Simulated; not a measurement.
# Ru, a composed functional: a self-consistent calculation at fixed positions

Program: an electronic-structure code (development build), plane waves with its own PAW datasets. The cell is a known structure type with other elements put in, then strained and with its atoms displaced. It was generated, and needn't be a real material.

## Input

Lengths are in Å, energies in eV and positions fractional. Keys for the starting density, mixing and convergence are left out.

```yaml
crystal:
  lattice:
    - [-0.000871, 1.846404, 1.842293]
    - [1.834624, -0.005934, 1.847356]
    - [1.833911, 1.850754, -0.005221]
  atoms:
    - { symbol: Ru, position: [0.103194, 0.955708, 0.972198] }
kpoints:
  mp_grid: { grid: [8, 8, 8], shift: [0.5, 0.0, 0.5] }
magnetization:
  spin_polarized: false
scf:
  occupations: { method: fermi_dirac }
  lower_state_search: "off"
hamiltonian:
  pseudopotentials: { kind: paw }
  xc: { exchange: r2scan, correlation: pbe }
basis:
  ecutwfc: 500
```

## Result

- Free energy: -5889.9161 eV per cell, -5889.9161 eV per atom (its zero depends on the PAW datasets)
- Energy extrapolated to zero smearing: -5889.8998 eV per cell
- Valence electrons: 16
- k-points at the start of the run: 256
- Spin: not polarised

Electrons near each atom are the smooth valence density's integral over a sphere (radii in Å: Ru 1.40). The spheres may overlap, only waves up to 11 Å⁻¹ are summed, and the values aren't ionic charges.

| Atom | Electrons |
|---|---|
| Ru 1 | 15.73 |

Long-wave Fourier components of the smooth valence density, as its integral over the cell times exp(-iG·r), in electrons:

| h k l | d, Å | Re | Im |
|---|---|---|---|
| 0 1 0 | 2.134 | 6.13 | 1.75 |
| 0 0 1 | 2.133 | 6.27 | 1.11 |
| 1 0 0 | 2.127 | 5.05 | -3.83 |
| 1 1 1 | 2.125 | 6.21 | -1.23 |
| 1 0 1 | 1.851 | 4.46 | -2.29 |
| 1 1 0 | 1.847 | 4.64 | -1.80 |
| 0 1 1 | 1.835 | 4.42 | 2.15 |
| 0 1 -1 | 1.311 | 2.01 | 0.21 |
| 2 1 1 | 1.304 | 1.31 | -1.48 |
| 1 -1 0 | 1.304 | 1.19 | -1.58 |
| 1 1 2 | 1.303 | 1.97 | -0.04 |
| 1 0 -1 | 1.302 | 1.34 | -1.45 |
| 1 2 1 | 1.302 | 1.97 | 0.16 |
| 1 -1 1 | 1.117 | 0.70 | -0.66 |

This state isn't known to be the ground state.
